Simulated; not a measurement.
# Au2Mg2FeO3La, PBE: a self-consistent calculation at fixed positions

Program: an electronic-structure code (development build), plane waves with its own PAW datasets. The cell is a stack of two films. It was generated, and needn't be a real material.

## Input

Lengths are in Å, energies in eV and positions fractional. Keys for the starting density, mixing and convergence are left out.

```yaml
crystal:
  lattice:
    - [3.550445, -0.063117, 0.099199]
    - [0.063117, -3.644805, 0.007314]
    - [0.289913, -0.021376, 10.159378]
  atoms:
    - { symbol: Au, position: [0.531148, 0.070024, 0.065203] }
    - { symbol: Au, position: [0.548623, 0.110127, 0.318554] }
    - { symbol: Mg, position: [0.051683, 0.574761, 0.188546] }
    - { symbol: Mg, position: [0.056772, 0.590352, 0.445462] }
    - { symbol: Fe, position: [0.093614, 0.826826, 0.871492] }
    - { symbol: O, position: [0.115086, 0.771568, 0.636881] }
    - { symbol: O, position: [0.068781, 0.349451, 0.872988] }
    - { symbol: O, position: [0.620023, 0.81234, 0.862079] }
    - { symbol: La, position: [0.564973, 0.298004, 0.651713] }
kpoints:
  mp_grid: { grid: [5, 5, 2], shift: [0.5, 0.0, 0.5] }
magnetization:
  spin_polarized: false
scf:
  occupations: { method: fermi_dirac }
  lower_state_search: "off"
hamiltonian:
  pseudopotentials: { kind: paw }
  xc: pbe
basis:
  ecutwfc: 420
```

## Result

- Free energy: -42580.7769 eV per cell, -4731.1974 eV per atom (its zero depends on the PAW datasets)
- Energy extrapolated to zero smearing: -42580.6778 eV per cell
- Valence electrons: 103
- k-points at the start of the run: 25
- Spin: not polarised

Electrons near each atom are the smooth valence density's integral over a sphere (radii in Å: Au 1.40, Mg 1.40, Fe 1.40, O 0.95, La 1.40). The spheres may overlap, only waves up to 11 Å⁻¹ are summed, and the values aren't ionic charges.

| Atom | Electrons |
|---|---|
| Au 1 | 17.92 |
| Au 2 | 17.96 |
| Mg 3 | 9.07 |
| Mg 4 | 9.27 |
| Fe 5 | 17.46 |
| O 6 | 5.68 |
| O 7 | 5.69 |
| O 8 | 5.78 |
| La 9 | 8.29 |

Long-wave Fourier components of the smooth valence density, as its integral over the cell times exp(-iG·r), in electrons:

| h k l | d, Å | Re | Im |
|---|---|---|---|
| 0 0 1 | 10.147 | 12.7 | -3.51 |
| 0 0 2 | 5.074 | -3.89 | 12.3 |
| 0 1 0 | 3.643 | 13.3 | 4.57 |
| 1 0 0 | 3.545 | -1.40 | -5.31 |
| 0 1 1 | 3.432 | 0.12 | 0.30 |
| 0 1 -1 | 3.426 | 27.0 | 5.83 |
| 1 0 1 | 3.407 | 3.72 | 13.5 |
| 0 0 3 | 3.382 | -2.00 | 5.35 |
| 1 0 -1 | 3.289 | -8.40 | -14.7 |
| 1 0 2 | 2.986 | 3.15 | 8.54 |
| 0 1 2 | 2.963 | -6.60 | 6.09 |
| 0 1 -2 | 2.956 | 8.83 | -2.74 |
| 1 0 -2 | 2.832 | -2.07 | -10.6 |
| 1 1 0 | 2.586 | -15.0 | 30.7 |

This state isn't known to be the ground state.
